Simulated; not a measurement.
# CaAl2Ge2, r2SCAN: a self-consistent calculation at fixed positions

Program: an electronic-structure code (development build), plane waves with its own PAW datasets. The cell is strained, with displaced atoms. It was generated, and needn't be a real material.

## Input

Lengths are in Å, energies in eV and positions fractional. Keys for the starting density, mixing and convergence are left out.

```yaml
crystal:
  lattice:
    - [4.092899, -0.023674, 0.017603]
    - [-2.066952, 3.524386, 0.011471]
    - [0.030252, 0.040231, 7.021559]
  atoms:
    - { symbol: Ca, position: [0.00548, 0.003085, 0.001129] }
    - { symbol: Al, position: [0.33036, 0.659955, 0.633428] }
    - { symbol: Al, position: [0.674323, 0.349807, 0.368921] }
    - { symbol: Ge, position: [0.341091, 0.678249, 0.259848] }
    - { symbol: Ge, position: [0.655776, 0.321967, 0.741117] }
kpoints:
  mp_grid: { grid: [5, 5, 3], shift: [0.0, 0.5, 0.0] }
magnetization:
  spin_polarized: false
scf:
  occupations: { method: fermi_dirac }
  lower_state_search: "off"
hamiltonian:
  pseudopotentials: { kind: paw }
  xc: r2scan
basis:
  ecutwfc: 500
```

## Result

- Free energy: -11510.6151 eV per cell, -2302.1230 eV per atom (its zero depends on the PAW datasets)
- Energy extrapolated to zero smearing: -11510.6089 eV per cell
- Valence electrons: 44
- k-points at the start of the run: 38
- Spin: not polarised

Electrons near each atom are the smooth valence density's integral over a sphere (radii in Å: Ca 1.40, Al 1.40, Ge 1.40). The spheres may overlap, only waves up to 11 Å⁻¹ are summed, and the values aren't ionic charges.

| Atom | Electrons |
|---|---|
| Ca 1 | 8.46 |
| Al 2 | 2.23 |
| Al 3 | 2.23 |
| Ge 4 | 13.36 |
| Ge 5 | 13.36 |

Long-wave Fourier components of the smooth valence density, as its integral over the cell times exp(-iG·r), in electrons:

| h k l | d, Å | Re | Im |
|---|---|---|---|
| 0 0 1 | 7.021 | 4.18 | -0.04 |
| 1 -1 0 | 3.554 | -5.43 | -0.23 |
| 1 0 0 | 3.518 | -6.22 | -0.33 |
| 0 1 0 | 3.512 | -3.93 | -0.09 |
| 0 0 2 | 3.510 | -15.0 | 0.04 |
| 1 -1 1 | 3.173 | 23.4 | 0.00 |
| 1 -1 -1 | 3.169 | -9.68 | -0.25 |
| 1 0 1 | 3.162 | -9.15 | -0.38 |
| 0 1 1 | 3.156 | 24.1 | -0.21 |
| 1 0 -1 | 3.129 | 22.7 | 0.07 |
| 0 1 -1 | 3.127 | -10.5 | -0.14 |
| 1 0 2 | 2.502 | 15.7 | -0.18 |
| 1 -1 2 | 2.500 | 12.0 | -0.10 |
| 0 1 2 | 2.497 | 10.6 | -0.21 |

This state isn't known to be the ground state.
